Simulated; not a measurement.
# Pt6Na2, PBE: a self-consistent calculation at fixed positions

Program: an electronic-structure code (development build), plane waves with its own PAW datasets. The cell is a known structure type with other elements put in, at an estimated volume. It was generated, and needn't be a real material.

## Input

Lengths are in Å, energies in eV and positions fractional. Keys for the starting density, mixing and convergence are left out.

```yaml
crystal:
  lattice:
    - [0.0, 0.0, 6.186145]
    - [4.981084, -3.527188, 3.093073]
    - [4.981084, 3.527188, -3.093073]
  atoms:
    - { symbol: Pt, position: [0.5, 0.0, 0.5] }
    - { symbol: Pt, position: [0.0, 0.0, 0.5] }
    - { symbol: Pt, position: [0.5, 0.5, 0.0] }
    - { symbol: Pt, position: [0.0, 0.5, 0.0] }
    - { symbol: Na, position: [0.5, 0.0, 0.0] }
    - { symbol: Pt, position: [0.5, 0.5, 0.5] }
    - { symbol: Pt, position: [0.0, 0.5, 0.5] }
    - { symbol: Na, position: [0.0, 0.0, 0.0] }
kpoints:
  mp_grid: { grid: [4, 3, 3], shift: [0.0, 0.5, 0.5] }
magnetization:
  spin_polarized: false
scf:
  occupations: { method: fermi_dirac, width: 0.0933 }
  lower_state_search: "off"
hamiltonian:
  pseudopotentials: { kind: paw }
  xc: pbe
basis:
  ecutwfc: 420
```

## Result

- Free energy: -78102.2676 eV per cell, -9762.7834 eV per atom (its zero depends on the PAW datasets)
- Energy extrapolated to zero smearing: -78102.0706 eV per cell
- Valence electrons: 126
- k-points at the start of the run: 14
- Spin: not polarised

Electrons near each atom are the smooth valence density's integral over a sphere (radii in Å: Pt 1.40, Na 1.40). The spheres may overlap, only waves up to 11 Å⁻¹ are summed, and the values aren't ionic charges.

| Atom | Electrons |
|---|---|
| Pt 1 | 16.48 |
| Pt 2 | 16.48 |
| Pt 3 | 16.48 |
| Pt 4 | 16.48 |
| Na 5 | 8.17 |
| Pt 6 | 16.42 |
| Pt 7 | 16.42 |
| Na 8 | 8.17 |

Long-wave Fourier components of the smooth valence density, as its integral over the cell times exp(-iG·r), in electrons:

| h k l | d, Å | Re | Im |
|---|---|---|---|
| 0 1 0 | 5.757 | -15.1 | 0.00 |
| 0 0 1 | 5.757 | -15.1 | 0.00 |
| 0 1 1 | 4.981 | -14.3 | 0.00 |
| 0 1 -1 | 3.527 | -10.8 | 0.00 |
| 2 1 -1 | 3.093 | -8.79 | 0.00 |
| 0 2 1 | 3.005 | -8.61 | 0.00 |
| 0 1 2 | 3.005 | -8.61 | 0.00 |
| 0 2 0 | 2.879 | 75.1 | 0.00 |
| 0 0 2 | 2.879 | 75.1 | 0.00 |
| 2 1 0 | 2.725 | -6.86 | 0.00 |
| 2 0 -1 | 2.725 | -6.86 | 0.00 |
| 2 1 -2 | 2.725 | -6.89 | 0.00 |
| 2 2 -1 | 2.725 | -6.89 | 0.00 |
| 2 2 0 | 2.628 | 69.2 | 0.00 |

This state isn't known to be the ground state.
